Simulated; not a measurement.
# Sb2, r2SCAN: a self-consistent calculation at fixed positions

Program: an electronic-structure code (development build), plane waves with its own PAW datasets. The cell is a known structure type with other elements put in, at an estimated volume. It was generated, and needn't be a real material.

## Input

Lengths are in Å, energies in eV and positions fractional. Keys for the starting density, mixing and convergence are left out.

```yaml
crystal:
  lattice:
    - [2.101509, 3.639915, 0.0]
    - [-2.101509, 3.639915, 0.0]
    - [0.0, -2.42661, 3.890786]
  atoms:
    - { symbol: Sb, position: [0.22764, 0.22764, 0.68292] }
    - { symbol: Sb, position: [0.77236, 0.77236, 0.31708] }
kpoints:
  mp_grid: { grid: [5, 5, 5], shift: [0.0, 0.0, 0.5] }
magnetization:
  spin_polarized: false
scf:
  occupations: { method: fermi_dirac }
  lower_state_search: "off"
hamiltonian:
  pseudopotentials: { kind: paw }
  xc: r2scan
basis:
  ecutwfc: 500
```

## Result

- Free energy: -12998.1935 eV per cell, -6499.0968 eV per atom (its zero depends on the PAW datasets)
- Energy extrapolated to zero smearing: -12998.1920 eV per cell
- Valence electrons: 30
- k-points at the start of the run: 19
- Spin: not polarised

Electrons near each atom are the smooth valence density's integral over a sphere (radii in Å: Sb 1.40). The spheres may overlap, only waves up to 11 Å⁻¹ are summed, and the values aren't ionic charges.

| Atom | Electrons |
|---|---|
| Sb 1 | 13.12 |
| Sb 2 | 13.12 |

Long-wave Fourier components of the smooth valence density, as its integral over the cell times exp(-iG·r), in electrons:

| h k l | d, Å | Re | Im |
|---|---|---|---|
| 0 0 1 | 3.891 | -8.65 | 0.00 |
| 0 1 0 | 3.475 | 2.77 | 0.00 |
| 1 0 0 | 3.475 | 2.77 | 0.00 |
| 1 1 -1 | 3.475 | 2.77 | 0.00 |
| 0 1 -1 | 3.088 | -17.5 | 0.00 |
| 1 0 -1 | 3.088 | -17.5 | 0.00 |
| 1 1 0 | 3.088 | -17.5 | 0.00 |
| 1 1 -2 | 2.277 | 11.5 | 0.00 |
| 0 1 1 | 2.277 | 11.5 | 0.00 |
| 1 0 1 | 2.277 | 11.5 | 0.00 |
| 1 -1 0 | 2.102 | 12.4 | 0.00 |
| 1 2 -1 | 2.102 | 12.4 | 0.00 |
| 2 1 -1 | 2.102 | 12.4 | 0.00 |
| 0 1 -2 | 1.965 | 7.37 | 0.00 |

This state isn't known to be the ground state.
